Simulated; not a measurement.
# F6Cs3Bi, BLYP: a self-consistent calculation at fixed positions

Program: an electronic-structure code (development build), plane waves with its own PAW datasets. The cell is a crystal's, with a point defect. It was generated, and needn't be a real material.

## Input

Lengths are in Å, energies in eV and positions fractional. Keys for the starting density, mixing and convergence are left out.

```yaml
crystal:
  lattice:
    - [0.056357, 4.610133, 4.705999]
    - [4.868472, -0.103518, 4.865874]
    - [4.826337, 4.727873, -0.061383]
  atoms:
    - { symbol: F, position: [0.755971, 0.260976, 0.217283] }
    - { symbol: F, position: [0.214185, 0.776129, 0.247949] }
    - { symbol: F, position: [0.249572, 0.74264, 0.75757] }
    - { symbol: F, position: [0.768361, 0.241287, 0.766661] }
    - { symbol: F, position: [0.211322, 0.252228, 0.768655] }
    - { symbol: F, position: [0.765932, 0.745675, 0.251219] }
    - { symbol: Cs, position: [0.506616, 0.504941, 0.494162] }
    - { symbol: Bi, position: [0.004872, 0.988829, 0.981377] }
    - { symbol: Cs, position: [0.232023, 0.241996, 0.261583] }
    - { symbol: Cs, position: [0.756274, 0.753648, 0.746193] }
kpoints:
  mp_grid: { grid: [4, 3, 3], shift: [0.5, 0.5, 0.0] }
magnetization:
  spin_polarized: false
scf:
  occupations: { method: fermi_dirac }
  lower_state_search: "off"
hamiltonian:
  pseudopotentials: { kind: paw }
  xc: blyp
total_charge: -2
basis:
  ecutwfc: 420
```

## Result

- Free energy: -34346.9832 eV per cell, -3434.6983 eV per atom (its zero depends on the PAW datasets)
- Energy extrapolated to zero smearing: -34346.8905 eV per cell
- Valence electrons: 86
- k-points at the start of the run: 18
- Spin: not polarised

Electrons near each atom are the smooth valence density's integral over a sphere (radii in Å: F 0.96, Cs 1.40, Bi 1.40). The spheres may overlap, only waves up to 11 Å⁻¹ are summed, and the values aren't ionic charges.

| Atom | Electrons |
|---|---|
| F 1 | 6.71 |
| F 2 | 6.73 |
| F 3 | 6.74 |
| F 4 | 6.76 |
| F 5 | 6.72 |
| F 6 | 6.74 |
| Cs 7 | 6.96 |
| Bi 8 | 12.94 |
| Cs 9 | 6.75 |
| Cs 10 | 6.75 |

Long-wave Fourier components of the smooth valence density, as its integral over the cell times exp(-iG·r), in electrons:

| h k l | d, Å | Re | Im |
|---|---|---|---|
| 0 1 0 | 5.642 | 6.55 | 0.99 |
| 0 0 1 | 5.578 | 8.15 | 1.23 |
| 1 1 1 | 5.480 | 8.18 | 2.00 |
| 1 0 0 | 5.396 | 11.2 | 0.22 |
| 0 1 1 | 4.818 | 18.5 | -0.65 |
| 1 1 0 | 4.812 | 19.0 | -1.89 |
| 1 0 1 | 4.717 | 19.0 | 1.60 |
| 0 1 -1 | 3.450 | 8.81 | -2.14 |
| 1 2 1 | 3.440 | 8.46 | 0.21 |
| 1 1 2 | 3.377 | 8.45 | 1.42 |
| 1 0 -1 | 3.370 | 8.32 | -0.34 |
| 1 -1 0 | 3.365 | 8.44 | -1.20 |
| 2 1 1 | 3.293 | 8.35 | 0.55 |
| 1 2 0 | 2.951 | 1.60 | 1.01 |

This state isn't known to be the ground state.
